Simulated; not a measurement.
# Cl4Rb2Mn, PBE: a self-consistent calculation at fixed positions

Program: an electronic-structure code (development build), plane waves with its own PAW datasets. The cell is strained, with displaced atoms. It was generated, and needn't be a real material.

## Input

Lengths are in Å, energies in eV and positions fractional. Keys for the starting density, mixing and convergence are left out.

```yaml
crystal:
  lattice:
    - [0.145982, 5.004698, 0.10754]
    - [5.026704, 0.145982, 0.044252]
    - [2.515628, 2.40349, -7.935251]
  atoms:
    - { symbol: Cl, position: [0.160525, 0.150417, 0.696889] }
    - { symbol: Cl, position: [0.846119, 0.845813, 0.306208] }
    - { symbol: Rb, position: [0.350834, 0.362789, 0.288926] }
    - { symbol: Rb, position: [0.634426, 0.630556, 0.703438] }
    - { symbol: Cl, position: [0.500172, 0.008467, 0.000679] }
    - { symbol: Cl, position: [0.995842, 0.477645, 0.006507] }
    - { symbol: Mn, position: [0.99507, 0.980951, 0.006667] }
kpoints:
  mp_grid: { grid: [4, 4, 3], shift: [0.0, 0.0, 0.5] }
magnetization:
  spin_polarized: false
scf:
  occupations: { method: fermi_dirac }
  lower_state_search: "off"
hamiltonian:
  pseudopotentials: { kind: paw }
  xc: pbe
basis:
  ecutwfc: 420
```

## Result

- Free energy: -14760.1160 eV per cell, -2108.5880 eV per atom (its zero depends on the PAW datasets)
- Energy extrapolated to zero smearing: -14759.9499 eV per cell
- Valence electrons: 61
- k-points at the start of the run: 26
- Spin: not polarised

Electrons near each atom are the smooth valence density's integral over a sphere (radii in Å: Cl 1.28, Rb 1.40, Mn 1.40). The spheres may overlap, only waves up to 11 Å⁻¹ are summed, and the values aren't ionic charges.

| Atom | Electrons |
|---|---|
| Cl 1 | 6.21 |
| Cl 2 | 6.23 |
| Rb 3 | 7.45 |
| Rb 4 | 7.45 |
| Cl 5 | 6.23 |
| Cl 6 | 6.23 |
| Mn 7 | 14.15 |

Long-wave Fourier components of the smooth valence density, as the integral over the cell of the density times exp(-iG·r), in electrons:

| h k l | d, Å | Re | Im |
|---|---|---|---|
| 0 0 1 | 8.005 | 18.4 | -0.93 |
| 1 0 0 | 4.827 | 10.7 | 0.04 |
| 0 1 0 | 4.812 | 10.4 | 0.35 |
| 0 1 1 | 4.769 | 12.0 | -0.15 |
| 1 0 1 | 4.712 | 11.8 | -0.89 |
| 0 0 2 | 4.002 | 4.25 | -1.76 |
| 1 0 -1 | 3.726 | 12.2 | 1.45 |
| 0 1 -1 | 3.686 | 12.0 | 0.60 |
| 1 1 1 | 3.647 | 21.7 | 1.72 |
| 0 1 2 | 3.628 | 12.6 | 0.61 |
| 1 0 2 | 3.572 | 12.4 | 0.44 |
| 1 -1 0 | 3.443 | 20.9 | -0.76 |
| 1 1 0 | 3.373 | -1.81 | 1.12 |
| 1 1 2 | 3.267 | -2.90 | 0.32 |

This state isn't known to be the ground state. Spin polarisation was switched off, and a magnetic state may lie much lower.
